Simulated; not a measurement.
# F6CdPd, a composed functional: a self-consistent calculation at fixed positions

Program: an electronic-structure code (development build), plane waves with its own PAW datasets. The cell is a slab in vacuum. It was generated, and needn't be a real material.

## Input

Lengths are in Å, energies in eV and positions fractional. Keys for the starting density, mixing and convergence are left out.

```yaml
crystal:
  lattice:
    - [5.068073, 0.0, 0.0]
    - [0.001924, -5.603422, 0.0]
    - [0.0, 0.0, 19.59659801]
  atoms:
    - { symbol: F, position: [0.460785, 0.396627, 0.56357949] }
    - { symbol: F, position: [0.525448, 0.709812, 0.43374876] }
    - { symbol: F, position: [0.0109, 0.536055, 0.49834151] }
    - { symbol: F, position: [0.318268, 0.915439, 0.56625125] }
    - { symbol: F, position: [0.837032, 0.026686, 0.50692697] }
    - { symbol: F, position: [0.324614, 0.18269, 0.44648914] }
    - { symbol: Cd, position: [0.671287, 0.389469, 0.47731972] }
    - { symbol: Pd, position: [0.12527, 0.86726, 0.46006666] }
kpoints:
  mp_grid: { grid: [4, 3, 1], shift: [0.0, 0.5, 0.0] }
magnetization:
  spin_polarized: false
scf:
  occupations: { method: fermi_dirac }
  lower_state_search: "off"
hamiltonian:
  pseudopotentials: { kind: paw }
  xc:
    exchange: { pbe: { weight: 1.0, kappa: 1.118, mu: 0.2419 } }
    correlation: lyp
efield:
  axis: 3
  dipole_correction: true
  amplitude: -0.004
basis:
  ecutwfc: 420
```

## Result

- Free energy: -20135.0647 eV per cell, -2516.8831 eV per atom (its zero depends on the PAW datasets)
- Energy extrapolated to zero smearing: -20134.9118 eV per cell
- Valence electrons: 80
- k-points at the start of the run: 7
- Spin: not polarised

Electrons near each atom are the smooth valence density's integral over a sphere (radii in Å: F 0.96, Cd 1.40, Pd 1.40). The spheres may overlap, only waves up to 11 Å⁻¹ are summed, and the values aren't ionic charges.

| Atom | Electrons |
|---|---|
| F 1 | 6.53 |
| F 2 | 6.63 |
| F 3 | 6.68 |
| F 4 | 6.39 |
| F 5 | 6.63 |
| F 6 | 6.64 |
| Cd 7 | 18.93 |
| Pd 8 | 16.93 |

Long-wave Fourier components of the smooth valence density, as its integral over the cell times exp(-iG·r), in electrons:

| h k l | d, Å | Re | Im |
|---|---|---|---|
| 0 0 1 | 19.597 | -76.3 | -6.41 |
| 0 0 2 | 9.798 | 66.2 | 12.3 |
| 0 0 3 | 6.532 | -51.3 | -17.1 |
| 0 1 0 | 5.603 | -1.48 | 0.39 |
| 0 1 1 | 5.388 | 3.84 | -0.25 |
| 0 1 -1 | 5.388 | -0.37 | 0.35 |
| 1 0 0 | 5.068 | -6.10 | -2.87 |
| 1 0 1 | 4.907 | 5.59 | 0.56 |
| 1 0 -1 | 4.907 | 4.16 | 3.06 |
| 0 0 4 | 4.899 | 34.6 | 20.5 |
| 0 1 2 | 4.864 | -6.18 | -0.72 |
| 0 1 -2 | 4.864 | 1.25 | -1.77 |
| 1 0 2 | 4.502 | -2.71 | 3.43 |
| 1 0 -2 | 4.502 | -0.30 | -1.16 |

This state isn't known to be the ground state.
